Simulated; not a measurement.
# Te2K2F8, LDA: a self-consistent calculation at fixed positions

Program: an electronic-structure code (development build), plane waves with its own PAW datasets. The cell is a known structure type with other elements put in, at an estimated volume, with no exact symmetry. It was generated, and needn't be a real material.

## Input

Lengths are in Å, energies in eV and positions fractional. Keys for the starting density, mixing and convergence are left out.

```yaml
crystal:
  lattice:
    - [-0.00250672, 6.06227338, 0.0025632]
    - [6.04101422, -0.00250672, 0.0004963]
    - [3.01880335, 3.02756122, -5.48920399]
  atoms:
    - { symbol: Te, position: [0.493204, 0.016093, 0.991682] }
    - { symbol: Te, position: [0.995312, 0.509654, 0.0025] }
    - { symbol: K, position: [0.742614, 0.761667, 0.507168] }
    - { symbol: K, position: [0.255698, 0.279897, 0.467322] }
    - { symbol: F, position: [0.559714, 0.03387, 0.253224] }
    - { symbol: F, position: [0.027505, 0.212202, 0.23945] }
    - { symbol: F, position: [0.232869, 0.715153, 0.247471] }
    - { symbol: F, position: [0.747112, 0.528538, 0.238677] }
    - { symbol: F, position: [0.953414, 0.789281, 0.761461] }
    - { symbol: F, position: [0.445183, 0.921844, 0.797059] }
    - { symbol: F, position: [0.255964, 0.462888, 0.762279] }
    - { symbol: F, position: [0.777231, 0.301665, 0.749553] }
kpoints:
  mp_grid: { grid: [4, 4, 4], shift: [0.0, 0.0, 0.5] }
magnetization:
  spin_polarized: false
scf:
  occupations: { method: fermi_dirac, width: 0.0862 }
hamiltonian:
  pseudopotentials: { kind: paw }
  xc: lda
basis:
  ecutwfc: 420
```

## Result

- Free energy: -22997.2691 eV per cell, -1916.4391 eV per atom (its zero depends on the PAW datasets)
- Energy extrapolated to zero smearing: -22997.1608 eV per cell
- Valence electrons: 106
- k-points at the start of the run: 32
- Spin: not polarised

Electrons near each atom are the smooth valence density's integral over a sphere (radii in Å: Te 1.40, K 1.40, F 0.96). The spheres may overlap, only waves up to 11 Å⁻¹ are summed, and the values aren't ionic charges.

| Atom | Electrons |
|---|---|
| Te 1 | 14.83 |
| Te 2 | 15.34 |
| K 3 | 7.87 |
| K 4 | 7.85 |
| F 5 | 6.69 |
| F 6 | 6.75 |
| F 7 | 6.75 |
| F 8 | 6.86 |
| F 9 | 6.74 |
| F 10 | 6.80 |
| F 11 | 6.77 |
| F 12 | 6.73 |

Long-wave Fourier components of the smooth valence density, as its integral over the cell times exp(-iG·r), in electrons:

| h k l | d, Å | Re | Im |
|---|---|---|---|
| 0 0 1 | 5.491 | 15.4 | -0.99 |
| 1 0 0 | 5.309 | 1.33 | 0.68 |
| 1 0 1 | 5.305 | -0.42 | -1.58 |
| 0 1 0 | 5.293 | -1.78 | 1.10 |
| 0 1 1 | 5.293 | -1.86 | -0.14 |
| 1 -1 0 | 4.281 | -26.5 | 1.03 |
| 1 1 1 | 4.277 | -23.4 | -1.30 |
| 1 -1 -1 | 3.377 | -33.0 | -3.77 |
| 1 1 0 | 3.376 | -31.4 | 0.40 |
| 1 -1 1 | 3.375 | -31.1 | -3.43 |
| 1 1 2 | 3.373 | -32.9 | -1.60 |
| 1 0 -1 | 3.135 | -0.32 | -0.64 |
| 1 0 2 | 3.132 | 1.91 | -5.33 |
| 0 1 -1 | 3.131 | 3.98 | 0.72 |

This state isn't known to be the ground state.
